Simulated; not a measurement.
# Ba3Cr2O8, PBEsol: a self-consistent calculation at fixed positions

Program: an electronic-structure code (development build), plane waves with its own PAW datasets. The cell is a slab in vacuum. It was generated, and needn't be a real material.

## Input

Lengths are in Å, energies in eV and positions fractional. Keys for the starting density, mixing and convergence are left out.

```yaml
crystal:
  lattice:
    - [7.711914, 0.0, 0.0]
    - [2.334959, -5.618406, 0.0]
    - [0.0, 0.0, 20.67114155]
  atoms:
    - { symbol: Ba, position: [0.980155, 0.974246, 0.41120129] }
    - { symbol: Ba, position: [0.570156, 0.689697, 0.45483587] }
    - { symbol: Ba, position: [0.227419, 0.911402, 0.58879871] }
    - { symbol: Cr, position: [0.134511, 0.425239, 0.49965104] }
    - { symbol: Cr, position: [0.660805, 0.170916, 0.54254216] }
    - { symbol: O, position: [0.557387, 0.991726, 0.57287295] }
    - { symbol: O, position: [0.56303, 0.469917, 0.57379347] }
    - { symbol: O, position: [0.63976, 0.152507, 0.46173498] }
    - { symbol: O, position: [0.242923, 0.594705, 0.47063233] }
    - { symbol: O, position: [0.161872, 0.437982, 0.58123695] }
    - { symbol: O, position: [0.240988, 0.110871, 0.4699065] }
    - { symbol: O, position: [0.911997, 0.528138, 0.48455691] }
    - { symbol: O, position: [0.885328, 0.065507, 0.56043164] }
kpoints:
  mp_grid: { grid: [3, 3, 1], shift: [0.0, 0.0, 0.0] }
magnetization:
  spin_polarized: false
scf:
  occupations: { method: fermi_dirac }
  lower_state_search: "off"
hamiltonian:
  pseudopotentials: { kind: paw }
  xc: pbesol
efield:
  axis: 3
  dipole_correction: true
basis:
  ecutwfc: 420
```

## Result

- Free energy: -28780.3171 eV per cell, -2213.8705 eV per atom (its zero depends on the PAW datasets)
- Energy extrapolated to zero smearing: -28780.1423 eV per cell
- Valence electrons: 106
- k-points at the start of the run: 5
- Spin: not polarised

Electrons near each atom are the smooth valence density's integral over a sphere (radii in Å: Ba 1.40, Cr 1.40, O 0.95). The spheres may overlap, only waves up to 11 Å⁻¹ are summed, and the values aren't ionic charges.

| Atom | Electrons |
|---|---|
| Ba 1 | 7.32 |
| Ba 2 | 7.34 |
| Ba 3 | 7.33 |
| Cr 4 | 16.08 |
| Cr 5 | 16.06 |
| O 6 | 5.60 |
| O 7 | 5.53 |
| O 8 | 5.66 |
| O 9 | 5.69 |
| O 10 | 5.57 |
| O 11 | 5.57 |
| O 12 | 5.73 |
| O 13 | 5.70 |

Long-wave Fourier components of the smooth valence density, as its integral over the cell times exp(-iG·r), in electrons:

| h k l | d, Å | Re | Im |
|---|---|---|---|
| 0 0 1 | 20.671 | -98.0 | 7.22 |
| 0 0 2 | 10.336 | 76.9 | -12.5 |
| 1 0 0 | 7.121 | 1.76 | -2.93 |
| 0 0 3 | 6.890 | -49.6 | 14.1 |
| 1 0 1 | 6.733 | -0.69 | -2.14 |
| 1 0 -1 | 6.733 | -2.23 | 7.19 |
| 1 0 2 | 5.864 | 1.02 | 6.06 |
| 1 0 -2 | 5.864 | 0.93 | -9.29 |
| 0 1 0 | 5.618 | 2.29 | -14.2 |
| 1 1 0 | 5.572 | 1.84 | 13.9 |
| 0 1 1 | 5.422 | 3.76 | 15.0 |
| 0 1 -1 | 5.422 | -4.78 | 13.3 |
| 1 1 1 | 5.380 | -2.39 | -12.9 |
| 1 1 -1 | 5.380 | 2.14 | -14.2 |

This state isn't known to be the ground state.
